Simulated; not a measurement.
# SrFeO2, r2SCAN +U: a self-consistent calculation at fixed positions

Program: an electronic-structure code (development build), plane waves with its own PAW datasets. The cell is strained, with displaced atoms. It was generated, and needn't be a real material.

## Input

Lengths are in Å, energies in eV and positions fractional. Keys for the starting density, mixing and convergence are left out.

```yaml
crystal:
  lattice:
    - [4.132336, -0.102987, -0.011015]
    - [-0.102987, 3.964447, 0.000984]
    - [-0.00959, 0.000857, 3.510702]
  atoms:
    - { symbol: Sr, position: [0.465703, 0.514797, 0.487212] }
    - { symbol: Fe, position: [0.005434, 0.035764, 0.015943] }
    - { symbol: O, position: [0.482153, 0.999634, 0.95257] }
    - { symbol: O, position: [0.001488, 0.462888, 0.96926] }
kpoints:
  mp_grid: { grid: [4, 5, 5], shift: [0.5, 0.0, 0.5] }
magnetization:
  spin_polarized: true
scf:
  occupations: { method: fermi_dirac }
hamiltonian:
  pseudopotentials: { kind: paw }
  xc: r2scan
  hubbard:
    projectors: atomic
    sites: [{ species: Fe, l: d, u: 3.71, j: 0.93 }]
basis:
  ecutwfc: 500
```

## Result

- Free energy: -9180.1402 eV per cell, -2295.0350 eV per atom (its zero depends on the PAW datasets)
- Energy extrapolated to zero smearing: -9180.1366 eV per cell
- Valence electrons: 38
- k-points at the start of the run: 50
- Spin: collinear
- Total spin moment of the cell: about 4.0 μB

Electrons near each atom are the smooth valence density's integral over a sphere (radii in Å: Sr 1.40, Fe 1.40, O 0.95). The spheres may overlap, only waves up to 11 Å⁻¹ are summed, and the values aren't ionic charges. The spin moments are the program's own, from other spheres that don't overlap.

| Atom | Electrons | Spin moment, μB |
|---|---|---|
| Sr 1 | 8.09 | 0.00 |
| Fe 2 | 16.04 | 3.03 |
| O 3 | 5.70 | 0.14 |
| O 4 | 5.80 | 0.14 |

Eigenvalues of the Hubbard occupation matrices (spin up; spin down):

- Fe 2 3d: 0.96 0.99 1.00 1.00 1.00; 0.05 0.10 0.17 0.33 0.91

Long-wave Fourier components of the smooth valence density, as the integral over the cell of the density times exp(-iG·r), in electrons:

| h k l | d, Å | Re | Im |
|---|---|---|---|
| 1 0 0 | 4.128 | 6.80 | -2.47 |
| 0 1 0 | 3.961 | 6.54 | -3.53 |
| 0 0 1 | 3.511 | 16.3 | 0.78 |
| 1 -1 0 | 2.933 | 6.43 | 4.13 |
| 1 1 0 | 2.788 | 6.18 | -3.79 |
| 1 0 -1 | 2.682 | 14.5 | 1.17 |
| 1 0 1 | 2.667 | 14.5 | -1.15 |
| 0 1 1 | 2.627 | 13.9 | -3.84 |
| 0 1 -1 | 2.627 | 14.0 | -3.33 |
| 1 -1 -1 | 2.256 | -0.71 | 4.17 |
| 1 -1 1 | 2.247 | -0.27 | -1.53 |
| 1 1 -1 | 2.187 | -0.60 | -1.04 |
| 1 1 1 | 2.180 | -0.51 | -6.50 |
| 2 0 0 | 2.064 | 17.4 | 1.09 |

This state isn't known to be the ground state.
